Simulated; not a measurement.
# P8Cr4, PBE: a self-consistent calculation at fixed positions

Program: an electronic-structure code (development build), plane waves with its own PAW datasets. The cell is a slab in vacuum. It was generated, and needn't be a real material.

## Input

Lengths are in Å, energies in eV and positions fractional. Keys for the starting density, mixing and convergence are left out.

```yaml
crystal:
  lattice:
    - [4.517358, 0.0, 0.0]
    - [0.144913, -6.348128, 0.0]
    - [0.0, 0.0, 15.532532]
  atoms:
    - { symbol: P, position: [0.764766, 0.586225, 0.037616], spin: 0.0 }
    - { symbol: P, position: [0.576784, 0.493139, 0.213037], spin: 0.0 }
    - { symbol: P, position: [0.042536, 0.319903, 0.141169], spin: 0.0 }
    - { symbol: P, position: [0.851287, 0.249745, 0.317], spin: 0.0 }
    - { symbol: P, position: [0.245114, 0.964834, 0.016996], spin: 0.0 }
    - { symbol: P, position: [0.056031, 0.879344, 0.196848], spin: 0.0 }
    - { symbol: P, position: [0.571312, 0.943073, 0.156375], spin: 0.0 }
    - { symbol: P, position: [0.383295, 0.864113, 0.335174], spin: 0.0 }
    - { symbol: Cr, position: [0.288679, 0.655798, 0.096975], spin: 3.0 }
    - { symbol: Cr, position: [0.100428, 0.573572, 0.274107], spin: -3.0 }
    - { symbol: Cr, position: [0.513548, 0.250339, 0.078566], spin: 3.0 }
    - { symbol: Cr, position: [0.334742, 0.175042, 0.259583], spin: -3.0 }
kpoints:
  mp_grid: { grid: [4, 3, 1], shift: [0.5, 0.0, 0.0] }
magnetization:
  spin_polarized: true
scf:
  occupations: { method: fermi_dirac }
hamiltonian:
  pseudopotentials: { kind: paw }
  xc: pbe
basis:
  ecutwfc: 420
```

## Result

- Free energy: -19554.4872 eV per cell, -1629.5406 eV per atom (its zero depends on the PAW datasets)
- Energy extrapolated to zero smearing: -19554.3544 eV per cell
- Valence electrons: 96
- k-points at the start of the run: 6
- Spin: collinear
- Total spin moment of the cell: about 0.0 μB

Electrons near each atom are the smooth valence density's integral over a sphere (radii in Å: P 1.39, Cr 1.40). The spheres may overlap, only waves up to 11 Å⁻¹ are summed, and the values aren't ionic charges. The spin moments are the program's own, from other spheres that don't overlap.

| Atom | Electrons | Spin moment, μB |
|---|---|---|
| P 1 | 4.36 | -0.10 |
| P 2 | 4.73 | 0.02 |
| P 3 | 4.67 | -0.03 |
| P 4 | 4.40 | 0.09 |
| P 5 | 4.31 | -0.10 |
| P 6 | 4.87 | 0.02 |
| P 7 | 4.83 | -0.02 |
| P 8 | 4.30 | 0.10 |
| Cr 9 | 13.84 | 0.64 |
| Cr 10 | 13.56 | -1.47 |
| Cr 11 | 13.56 | 1.44 |
| Cr 12 | 13.83 | -0.57 |

Long-wave Fourier components of the smooth valence density, as the integral over the cell of the density times exp(-iG·r), in electrons:

| h k l | d, Å | Re | Im |
|---|---|---|---|
| 0 0 1 | 15.533 | 33.9 | -68.7 |
| 0 0 2 | 7.766 | -20.3 | -26.3 |
| 0 1 0 | 6.348 | -8.59 | -5.45 |
| 0 1 1 | 5.876 | -9.41 | 6.51 |
| 0 1 -1 | 5.876 | 1.12 | -7.31 |
| 0 0 3 | 5.178 | 6.38 | -1.10 |
| 0 1 2 | 4.915 | 1.99 | 8.90 |
| 0 1 -2 | 4.915 | 2.47 | -0.67 |
| 1 0 0 | 4.516 | -10.5 | -25.6 |
| 1 0 1 | 4.337 | -32.3 | -2.66 |
| 1 0 -1 | 4.337 | 8.79 | -10.3 |
| 0 1 3 | 4.012 | 2.61 | -0.40 |
| 0 1 -3 | 4.012 | -3.85 | -3.65 |
| 1 0 2 | 3.904 | -14.2 | 22.8 |

This state isn't known to be the ground state.
